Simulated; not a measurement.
# ScInAg2, PBE with spin-orbit coupling: a self-consistent calculation at fixed positions

Program: an electronic-structure code (development build), plane waves with its own PAW datasets. The cell is strained, with displaced atoms. It was generated, and needn't be a real material.

## Input

Lengths are in Å, energies in eV and positions fractional. Keys for the starting density, mixing and convergence are left out.

```yaml
crystal:
  lattice:
    - [-0.048552, 3.30711, 3.244353]
    - [3.426506, -0.089734, 3.285536]
    - [3.37594, 3.297726, -0.039168]
  atoms:
    - { symbol: Sc, position: [0.502431, 0.497278, 0.498747] }
    - { symbol: In, position: [0.010298, 0.985988, 0.996279] }
    - { symbol: Ag, position: [0.256089, 0.25308, 0.244495] }
    - { symbol: Ag, position: [0.743538, 0.764734, 0.744659] }
kpoints:
  mp_grid: { grid: [5, 5, 5], shift: [0.5, 0.5, 0.0] }
magnetization:
  noncollinear: true
  spin_orbit: true
scf:
  occupations: { method: fermi_dirac }
hamiltonian:
  pseudopotentials: { kind: paw_fr }
  xc: pbe
basis:
  ecutwfc: 420
```

## Result

- Free energy: -22922.6515 eV per cell, -5730.6629 eV per atom (its zero depends on the PAW datasets)
- Energy extrapolated to zero smearing: -22922.6231 eV per cell
- Valence electrons: 62
- k-points at the start of the run: 63
- Spin: spinor wavefunctions, with every site's spin moment under 0.01 μB

Electrons near each atom are the smooth valence density's integral over a sphere (radii in Å: Sc 1.40, In 1.40, Ag 1.40). The spheres may overlap, only waves up to 11 Å⁻¹ are summed, and the values aren't ionic charges.

| Atom | Electrons |
|---|---|
| Sc 1 | 9.52 |
| In 2 | 11.57 |
| Ag 3 | 18.18 |
| Ag 4 | 18.19 |

Long-wave Fourier components of the smooth valence density, as the integral over the cell of the density times exp(-iG·r), in electrons:

| h k l | d, Å | Re | Im |
|---|---|---|---|
| 0 1 0 | 3.939 | 2.63 | 0.62 |
| 1 0 0 | 3.873 | 0.39 | -0.48 |
| 0 0 1 | 3.863 | 1.59 | 0.16 |
| 1 1 1 | 3.801 | 1.62 | 0.35 |
| 0 1 1 | 3.424 | -12.2 | 1.72 |
| 1 0 1 | 3.345 | -12.0 | -1.35 |
| 1 1 0 | 3.284 | -11.9 | 1.68 |
| 1 -1 0 | 2.429 | 32.0 | 0.11 |
| 0 1 -1 | 2.372 | 31.2 | -1.41 |
| 1 2 1 | 2.370 | 31.2 | -0.64 |
| 1 0 -1 | 2.370 | 31.3 | -1.30 |
| 1 1 2 | 2.359 | 31.1 | 0.77 |
| 2 1 1 | 2.316 | 30.5 | -0.52 |
| 0 2 1 | 2.074 | -0.71 | 0.91 |

This state isn't known to be the ground state.
